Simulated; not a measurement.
# CeRbMo2, PBE: a self-consistent calculation at fixed positions

Program: an electronic-structure code (development build), plane waves with its own PAW datasets. The cell is a known structure type with other elements put in, then strained and with its atoms displaced. It was generated, and needn't be a real material.

## Input

Lengths are in Å, energies in eV and positions fractional. Keys for the starting density, mixing and convergence are left out.

```yaml
crystal:
  lattice:
    - [4.209909, 0.00569, -0.022974]
    - [-2.100026, 3.683737, 0.02342]
    - [-2.14502, 1.251033, 7.497796]
  atoms:
    - { symbol: Ce, position: [0.930912, 0.997167, 0.974071] }
    - { symbol: Rb, position: [0.500056, 0.555984, 0.492623] }
    - { symbol: Mo, position: [0.209303, 0.742071, 0.784479] }
    - { symbol: Mo, position: [0.66959, 0.224932, 0.197213] }
kpoints:
  mp_grid: { grid: [5, 5, 3], shift: [0.0, 0.5, 0.0] }
magnetization:
  spin_polarized: false
scf:
  occupations: { method: fermi_dirac }
  lower_state_search: "off"
hamiltonian:
  pseudopotentials: { kind: paw }
  xc: pbe
basis:
  ecutwfc: 420
```

## Result

- Free energy: -19746.5583 eV per cell, -4936.6396 eV per atom (its zero depends on the PAW datasets)
- Energy extrapolated to zero smearing: -19746.3714 eV per cell
- Valence electrons: 49
- k-points at the start of the run: 38
- Spin: not polarised

Electrons near each atom are the smooth valence density's integral over a sphere (radii in Å: Ce 1.40, Rb 1.40, Mo 1.40). The spheres may overlap, only waves up to 11 Å⁻¹ are summed, and the values aren't ionic charges.

| Atom | Electrons |
|---|---|
| Ce 1 | 9.63 |
| Rb 2 | 7.55 |
| Mo 3 | 12.53 |
| Mo 4 | 12.40 |

Long-wave Fourier components of the smooth valence density, as its integral over the cell times exp(-iG·r), in electrons:

| h k l | d, Å | Re | Im |
|---|---|---|---|
| 0 0 1 | 7.482 | 9.18 | 1.69 |
| 0 0 2 | 3.741 | -4.67 | 0.69 |
| 0 1 0 | 3.634 | 2.24 | 1.98 |
| 1 -1 -1 | 3.611 | -2.66 | -0.80 |
| 1 0 0 | 3.609 | -1.76 | 1.65 |
| 0 1 1 | 3.509 | -6.17 | -3.12 |
| 1 0 -1 | 3.486 | -6.13 | -4.23 |
| 1 -1 0 | 3.459 | -7.08 | -0.81 |
| 1 -1 -2 | 3.079 | 22.6 | 3.79 |
| 0 1 -1 | 3.072 | 24.0 | -1.59 |
| 1 0 1 | 3.057 | 21.1 | 8.92 |
| 0 1 2 | 2.858 | -8.07 | 0.54 |
| 1 0 -2 | 2.846 | -5.65 | -0.78 |
| 1 -1 1 | 2.815 | -4.84 | -0.92 |

This state isn't known to be the ground state.
